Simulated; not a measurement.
# Na2Sc2O4, r2SCAN: a self-consistent calculation at fixed positions

Program: an electronic-structure code (development build), plane waves with its own PAW datasets. The cell is a slab in vacuum. It was generated, and needn't be a real material.

## Input

Lengths are in Å, energies in eV and positions fractional. Keys for the starting density, mixing and convergence are left out.

```yaml
crystal:
  lattice:
    - [3.171711, 0.0, 0.0]
    - [-1.596298, 5.55535, 0.0]
    - [0.0, 0.0, 21.70413682]
  atoms:
    - { symbol: Na, position: [0.878761, 0.451337, 0.48891835] }
    - { symbol: Na, position: [0.360887, 0.325151, 0.60836959] }
    - { symbol: Sc, position: [0.144585, 0.977569, 0.4180134] }
    - { symbol: Sc, position: [0.650035, 0.873978, 0.55187323] }
    - { symbol: O, position: [0.615671, 0.692714, 0.46812857] }
    - { symbol: O, position: [0.075796, 0.653487, 0.59910385] }
    - { symbol: O, position: [0.89184, 0.237999, 0.39163041] }
    - { symbol: O, position: [0.252107, 0.126226, 0.53701723] }
kpoints:
  mp_grid: { grid: [6, 3, 1], shift: [0.0, 0.0, 0.0] }
magnetization:
  spin_polarized: false
scf:
  occupations: { method: fermi_dirac }
  lower_state_search: "off"
hamiltonian:
  pseudopotentials: { kind: paw }
  xc: r2scan
efield:
  axis: 3
  dipole_correction: true
basis:
  ecutwfc: 500
```

## Result

- Free energy: -9540.2278 eV per cell, -1192.5285 eV per atom (its zero depends on the PAW datasets)
- Energy extrapolated to zero smearing: -9540.2278 eV per cell
- Valence electrons: 64
- k-points at the start of the run: 10
- Spin: not polarised

Electrons near each atom are the smooth valence density's integral over a sphere (radii in Å: Na 1.40, Sc 1.40, O 0.95). The spheres may overlap, only waves up to 11 Å⁻¹ are summed, and the values aren't ionic charges.

| Atom | Electrons |
|---|---|
| Na 1 | 8.81 |
| Na 2 | 8.69 |
| Sc 3 | 9.50 |
| Sc 4 | 9.79 |
| O 5 | 5.68 |
| O 6 | 5.60 |
| O 7 | 5.55 |
| O 8 | 5.71 |

Long-wave Fourier components of the smooth valence density, as its integral over the cell times exp(-iG·r), in electrons:

| h k l | d, Å | Re | Im |
|---|---|---|---|
| 0 0 1 | 21.704 | -56.7 | 3.02 |
| 0 0 2 | 10.852 | 37.9 | -4.90 |
| 0 0 3 | 7.235 | -15.0 | 5.00 |
| 0 1 0 | 5.555 | 2.63 | -1.61 |
| 0 0 4 | 5.426 | -3.71 | -3.46 |
| 0 1 1 | 5.382 | -4.26 | -4.68 |
| 0 1 -1 | 5.382 | -0.64 | 5.04 |
| 0 1 2 | 4.945 | 4.32 | 10.1 |
| 0 1 -2 | 4.945 | -0.86 | -3.67 |
| 0 1 3 | 4.406 | -2.04 | -11.1 |
| 0 1 -3 | 4.406 | 1.82 | -1.81 |
| 0 0 5 | 4.341 | 13.0 | 1.11 |
| 0 1 4 | 3.882 | -2.47 | 5.90 |
| 0 1 -4 | 3.882 | -2.83 | 8.68 |

This state isn't known to be the ground state.
